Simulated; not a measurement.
# C2NSH7, PBE: a self-consistent calculation at fixed positions

Program: an electronic-structure code (development build), plane waves with its own PAW datasets. The system is an isolated atom, molecule or cluster in a periodic box.

## Input

Lengths are in Å, energies in eV and positions fractional. Keys for the starting density, mixing and convergence are left out.

```yaml
crystal:
  lattice:
    - [12.010896, 0.0, 0.0]
    - [0.0, 11.56181, 0.0]
    - [0.0, 0.0, 12.294426]
  atoms:
    - { symbol: C, position: [0.477992271, 0.431387312, 0.443301672] }
    - { symbol: C, position: [0.431649324, 0.553864941, 0.445973823] }
    - { symbol: "N", position: [0.592231984, 0.431260674, 0.489367924] }
    - { symbol: S, position: [0.584687737, 0.446120674, 0.637067658] }
    - { symbol: H, position: [0.419320597, 0.38575549, 0.491492875] }
    - { symbol: H, position: [0.477884535, 0.402451103, 0.362768598] }
    - { symbol: H, position: [0.399831782, 0.572445906, 0.523397106] }
    - { symbol: H, position: [0.371332123, 0.567084175, 0.386697169] }
    - { symbol: H, position: [0.500200342, 0.61424451, 0.433096829] }
    - { symbol: H, position: [0.628667877, 0.498727958, 0.466939201] }
    - { symbol: H, position: [0.544714467, 0.553643903, 0.637231402] }
kpoints:
  mp_grid: { grid: [1, 1, 1], shift: [0.0, 0.0, 0.0] }
magnetization:
  spin_polarized: false
scf:
  occupations: { method: fermi_dirac, width: 0.0412 }
  lower_state_search: "off"
hamiltonian:
  pseudopotentials: { kind: paw }
  xc: pbe
basis:
  ecutwfc: 420
```

## Result

- Free energy: -1899.2157 eV per cell, -172.6560 eV per atom (its zero depends on the PAW datasets)
- Energy extrapolated to zero smearing: -1899.2157 eV per cell
- Valence electrons: 26
- k-points at the start of the run: 1
- Spin: not polarised

Electrons near each atom are the smooth valence density's integral over a sphere (radii in Å: C 1.06, N 1.02, S 1.32, H 0.66). The spheres may overlap, only waves up to 11 Å⁻¹ are summed, and the values aren't ionic charges.

| Atom | Electrons |
|---|---|
| C 1 | 4.79 |
| C 2 | 4.77 |
| N 3 | 5.34 |
| S 4 | 5.60 |
| H 5 | 0.92 |
| H 6 | 0.94 |
| H 7 | 0.94 |
| H 8 | 0.94 |
| H 9 | 0.88 |
| H 10 | 1.14 |
| H 11 | 0.78 |

Long-wave Fourier components of the smooth valence density, as its integral over the cell times exp(-iG·r), in electrons:

| h k l | d, Å | Re | Im |
|---|---|---|---|
| 0 0 1 | 12.294 | -21.6 | 0.31 |
| 1 0 0 | 12.011 | -22.1 | 2.59 |
| 0 1 0 | 11.562 | -22.7 | -3.82 |
| 1 0 1 | 8.591 | 15.3 | -1.68 |
| 1 0 -1 | 8.591 | 21.6 | -1.74 |
| 0 1 1 | 8.422 | 19.8 | 2.64 |
| 0 1 -1 | 8.422 | 18.0 | 3.48 |
| 1 1 0 | 8.330 | 21.8 | 0.88 |
| 1 -1 0 | 8.330 | 16.8 | -5.66 |
| 1 1 1 | 6.896 | -15.9 | -0.58 |
| 1 1 -1 | 6.896 | -20.4 | -1.45 |
| 1 -1 1 | 6.896 | -10.6 | 4.01 |
| 1 -1 -1 | 6.896 | -17.5 | 4.43 |
| 0 0 2 | 6.147 | 12.2 | 1.98 |

This state isn't known to be the ground state.
